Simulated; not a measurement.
# Dy2Se6Ni2, r2SCAN: a self-consistent calculation at fixed positions

Program: an electronic-structure code (development build), plane waves with its own PAW datasets. The cell is a known structure type with other elements put in, then strained and with its atoms displaced. It was generated, and needn't be a real material.

## Input

Lengths are in Å, energies in eV and positions fractional. Keys for the starting density, mixing and convergence are left out.

```yaml
crystal:
  lattice:
    - [4.037008, 0.0015, -0.028202]
    - [2.016123, -6.333148, 0.010356]
    - [0.064994, 0.035509, -9.185199]
  atoms:
    - { symbol: Dy, position: [0.748418, 0.492461, 0.749811] }
    - { symbol: Dy, position: [0.243219, 0.493789, 0.251214] }
    - { symbol: Se, position: [0.07896, 0.838985, 0.756195] }
    - { symbol: Se, position: [0.926424, 0.164591, 0.247976] }
    - { symbol: Ni, position: [0.976351, 0.016778, 0.996407] }
    - { symbol: Ni, position: [0.999343, 0.00151, 0.49572] }
    - { symbol: Se, position: [0.362265, 0.298076, 0.9413] }
    - { symbol: Se, position: [0.655992, 0.72126, 0.433925] }
    - { symbol: Se, position: [0.649561, 0.705389, 0.058733] }
    - { symbol: Se, position: [0.338486, 0.291972, 0.562877] }
kpoints:
  mp_grid: { grid: [5, 3, 2], shift: [0.5, 0.5, 0.5] }
magnetization:
  spin_polarized: false
scf:
  occupations: { method: cold, width: 0.0606 }
hamiltonian:
  pseudopotentials: { kind: paw }
  xc: r2scan
basis:
  ecutwfc: 500
```

## Result

- Free energy: -65794.7741 eV per cell, -6579.4774 eV per atom (its zero depends on the PAW datasets)
- Energy extrapolated to zero smearing: -65794.7659 eV per cell
- Valence electrons: 172
- k-points at the start of the run: 15
- Spin: not polarised

Electrons near each atom are the smooth valence density's integral over a sphere (radii in Å: Dy 1.40, Se 1.40, Ni 1.38). The spheres may overlap, only waves up to 11 Å⁻¹ are summed, and the values aren't ionic charges.

| Atom | Electrons |
|---|---|
| Dy 1 | 17.71 |
| Dy 2 | 17.72 |
| Se 3 | 14.99 |
| Se 4 | 15.04 |
| Ni 5 | 17.18 |
| Ni 6 | 17.13 |
| Se 7 | 14.95 |
| Se 8 | 14.94 |
| Se 9 | 14.90 |
| Se 10 | 14.96 |

Long-wave Fourier components of the smooth valence density, as its integral over the cell times exp(-iG·r), in electrons:

| h k l | d, Å | Re | Im |
|---|---|---|---|
| 0 0 1 | 9.184 | 1.05 | -0.37 |
| 0 1 0 | 6.334 | -1.21 | -3.23 |
| 0 1 -1 | 5.233 | 2.00 | -0.97 |
| 0 1 1 | 5.195 | -4.75 | -1.56 |
| 0 0 2 | 4.592 | 11.2 | 2.81 |
| 1 0 0 | 3.847 | 23.2 | 2.26 |
| 1 1 0 | 3.845 | 18.9 | 1.06 |
| 0 1 -2 | 3.732 | 38.8 | -2.52 |
| 0 1 2 | 3.704 | 33.6 | 1.68 |
| 1 0 1 | 3.568 | -3.64 | 1.84 |
| 1 1 1 | 3.561 | 4.72 | 3.81 |
| 1 1 -1 | 3.533 | 1.61 | -1.93 |
| 1 0 -1 | 3.529 | 0.55 | 3.84 |
| 0 2 0 | 3.167 | 4.07 | 1.43 |

This state isn't known to be the ground state.
